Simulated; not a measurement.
# HoAu, PBE: a self-consistent calculation at fixed positions

Program: an electronic-structure code (development build), plane waves with its own PAW datasets. The cell is a known structure type with other elements put in, then strained and with its atoms displaced. It was generated, and needn't be a real material.

## Input

Lengths are in Å, energies in eV and positions fractional. Keys for the starting density, mixing and convergence are left out.

```yaml
crystal:
  lattice:
    - [-0.057944, 2.874908, 2.90038]
    - [2.805363, -0.016854, 2.859291]
    - [2.926277, 2.954733, -0.137769]
  atoms:
    - { symbol: Ho, position: [0.026839, 0.884353, 0.073287] }
    - { symbol: Au, position: [0.532368, 0.432784, 0.564655] }
kpoints:
  mp_grid: { grid: [5, 5, 5], shift: [0.5, 0.0, 0.5] }
magnetization:
  spin_polarized: false
scf:
  occupations: { method: fermi_dirac }
  lower_state_search: "off"
hamiltonian:
  pseudopotentials: { kind: paw }
  xc: pbe
basis:
  ecutwfc: 420
```

## Result

- Free energy: -24467.7027 eV per cell, -12233.8514 eV per atom (its zero depends on the PAW datasets)
- Energy extrapolated to zero smearing: -24467.3498 eV per cell
- Valence electrons: 40
- k-points at the start of the run: 63
- Spin: not polarised

Electrons near each atom are the smooth valence density's integral over a sphere (radii in Å: Ho 1.40, Au 1.40). The spheres may overlap, only waves up to 11 Å⁻¹ are summed, and the values aren't ionic charges.

| Atom | Electrons |
|---|---|
| Ho 1 | 19.00 |
| Au 2 | 17.96 |

Long-wave Fourier components of the smooth valence density, as its integral over the cell times exp(-iG·r), in electrons:

| h k l | d, Å | Re | Im |
|---|---|---|---|
| 0 0 1 | 3.504 | 1.21 | -1.40 |
| 1 0 0 | 3.380 | 1.79 | 0.15 |
| 0 1 0 | 3.316 | -0.79 | 4.43 |
| 1 1 1 | 3.292 | 1.93 | 3.78 |
| 1 1 0 | 2.943 | 22.6 | 9.59 |
| 1 0 1 | 2.922 | 20.1 | -14.4 |
| 0 1 1 | 2.890 | 24.1 | 3.66 |
| 1 0 -1 | 2.128 | 17.3 | 4.48 |
| 0 1 -1 | 2.107 | 8.93 | 14.9 |
| 1 1 2 | 2.076 | 15.4 | -7.68 |
| 2 1 1 | 2.041 | 16.4 | -3.46 |
| 1 -1 0 | 2.034 | 11.9 | -11.8 |
| 1 2 1 | 2.002 | 13.3 | 8.57 |
| 1 1 -1 | 1.821 | -0.36 | 3.67 |

This state isn't known to be the ground state.
